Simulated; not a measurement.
# Tl4Pb2Hf2S8, r2SCAN: a self-consistent calculation at fixed positions

Program: an electronic-structure code (development build), plane waves with its own PAW datasets. The cell matches entry 4337051 of the Crystallography Open Database, at 1.018 times its volume per atom.

## Input

Lengths are in Å, energies in eV and positions fractional. Keys for the starting density, mixing and convergence are left out.

```yaml
crystal:
  lattice:
    - [0.0, 8.275902, 0.0]
    - [7.782144, -4.137951, 0.0]
    - [2.227546, 0.0, -6.373355]
  atoms:
    - { symbol: Tl, position: [0.62371, 0.49846, 0.76947] }
    - { symbol: Tl, position: [0.12525, 0.50154, 0.73053] }
    - { symbol: Tl, position: [0.37629, 0.50154, 0.23053] }
    - { symbol: Tl, position: [0.87475, 0.49846, 0.26947] }
    - { symbol: Pb, position: [0.62321, 0.0, 0.75] }
    - { symbol: Pb, position: [0.37679, 0.0, 0.25] }
    - { symbol: Hf, position: [0.12089, 0.0, 0.75] }
    - { symbol: Hf, position: [0.87911, 0.0, 0.25] }
    - { symbol: S, position: [0.1977, 0.1916, 0.9972] }
    - { symbol: S, position: [0.0061, 0.8084, 0.5028] }
    - { symbol: S, position: [0.8023, 0.8084, 0.0028] }
    - { symbol: S, position: [0.9939, 0.1916, 0.4972] }
    - { symbol: S, position: [0.4434, 0.2138, 0.5362] }
    - { symbol: S, position: [0.2296, 0.7862, 0.9638] }
    - { symbol: S, position: [0.5566, 0.7862, 0.4638] }
    - { symbol: S, position: [0.7704, 0.2138, 0.0362] }
kpoints:
  mp_grid: { grid: [3, 3, 3], shift: [0.0, 0.5, 0.0] }
magnetization:
  spin_polarized: false
scf:
  occupations: { method: fermi_dirac }
  lower_state_search: "off"
hamiltonian:
  pseudopotentials: { kind: paw }
  xc: r2scan
basis:
  ecutwfc: 500
```

## Result

- Free energy: -108405.6101 eV per cell, -6775.3506 eV per atom (its zero depends on the PAW datasets)
- Energy extrapolated to zero smearing: -108405.6100 eV per cell
- Valence electrons: 180
- k-points at the start of the run: 10
- Spin: not polarised

Electrons near each atom are the smooth valence density's integral over a sphere (radii in Å: Tl 1.40, Pb 1.40, Hf 1.40, S 1.32). The spheres may overlap, only waves up to 11 Å⁻¹ are summed, and the values aren't ionic charges.

| Atom | Electrons |
|---|---|
| Tl 1 | 11.16 |
| Tl 2 | 11.16 |
| Tl 3 | 11.16 |
| Tl 4 | 11.16 |
| Pb 5 | 11.84 |
| Pb 6 | 11.84 |
| Hf 7 | 23.84 |
| Hf 8 | 23.84 |
| S 9 | 5.40 |
| S 10 | 5.40 |
| S 11 | 5.40 |
| S 12 | 5.40 |
| S 13 | 5.33 |
| S 14 | 5.33 |
| S 15 | 5.33 |
| S 16 | 5.33 |

Long-wave Fourier components of the smooth valence density, as its integral over the cell times exp(-iG·r), in electrons:

| h k l | d, Å | Re | Im |
|---|---|---|---|
| 0 1 0 | 7.346 | 38.9 | 0.00 |
| 1 0 0 | 7.211 | 22.3 | 0.00 |
| 1 -1 0 | 7.211 | 22.3 | 0.00 |
| 1 0 1 | 5.213 | 18.2 | 0.00 |
| 1 -1 -1 | 5.213 | -18.2 | 0.00 |
| 1 0 -1 | 4.433 | -17.9 | 0.00 |
| 1 -1 1 | 4.433 | 17.9 | 0.00 |
| 1 1 0 | 4.215 | 16.8 | 0.00 |
| 1 -2 0 | 4.215 | 16.8 | 0.00 |
| 2 -1 0 | 4.138 | -0.61 | 0.00 |
| 1 1 1 | 4.090 | 18.8 | 0.00 |
| 1 -2 -1 | 4.090 | -18.8 | 0.00 |
| 0 2 0 | 3.673 | 66.4 | 0.00 |
| 2 0 0 | 3.605 | 2.52 | 0.00 |

This state isn't known to be the ground state.
